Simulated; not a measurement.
# ErH2, BLYP: a self-consistent calculation at fixed positions

Program: an electronic-structure code (development build), plane waves with its own PAW datasets. The cell is a known structure type with other elements put in, at an estimated volume. It was generated, and needn't be a real material.

## Input

Lengths are in Å, energies in eV and positions fractional. Keys for the starting density, mixing and convergence are left out.

```yaml
crystal:
  lattice:
    - [0.0, 2.564811, 2.564811]
    - [2.564811, 0.0, 2.564811]
    - [2.564811, 2.564811, 0.0]
  atoms:
    - { symbol: Er, position: [0.0, 0.0, 0.0] }
    - { symbol: H, position: [0.25, 0.25, 0.25] }
    - { symbol: H, position: [0.75, 0.75, 0.75] }
kpoints:
  mp_grid: { grid: [6, 6, 6], shift: [0.0, 0.0, 0.0] }
magnetization:
  spin_polarized: false
scf:
  occupations: { method: gaussian, width: 0.1064 }
  lower_state_search: "off"
hamiltonian:
  pseudopotentials: { kind: paw }
  xc: blyp
basis:
  ecutwfc: 420
```

## Result

- Free energy: -12142.1198 eV per cell, -4047.3733 eV per atom (its zero depends on the PAW datasets)
- Energy extrapolated to zero smearing: -12142.0499 eV per cell
- Valence electrons: 24
- k-points at the start of the run: 16
- Spin: not polarised

Electrons near each atom are the smooth valence density's integral over a sphere (radii in Å: Er 1.40, H 0.66). The spheres may overlap, only waves up to 11 Å⁻¹ are summed, and the values aren't ionic charges.

| Atom | Electrons |
|---|---|
| Er 1 | 20.08 |
| H 2 | 0.73 |
| H 3 | 0.73 |

Long-wave Fourier components of the smooth valence density, as its integral over the cell times exp(-iG·r), in electrons:

| h k l | d, Å | Re | Im |
|---|---|---|---|
| 0 0 1 | 2.962 | 14.5 | 0.00 |
| 0 1 0 | 2.962 | 14.5 | 0.00 |
| 1 0 0 | 2.962 | 14.5 | 0.00 |
| 1 1 1 | 2.962 | 14.5 | 0.00 |
| 0 1 1 | 2.565 | 11.6 | 0.00 |
| 1 0 1 | 2.565 | 11.6 | 0.00 |
| 1 1 0 | 2.565 | 11.6 | 0.00 |
| 0 1 -1 | 1.814 | 9.98 | 0.00 |
| 1 0 -1 | 1.814 | 9.98 | 0.00 |
| 1 1 2 | 1.814 | 9.98 | 0.00 |
| 1 -1 0 | 1.814 | 9.98 | 0.00 |
| 1 2 1 | 1.814 | 9.98 | 0.00 |
| 2 1 1 | 1.814 | 9.98 | 0.00 |
| 0 1 2 | 1.547 | 7.07 | 0.00 |

This state isn't known to be the ground state.
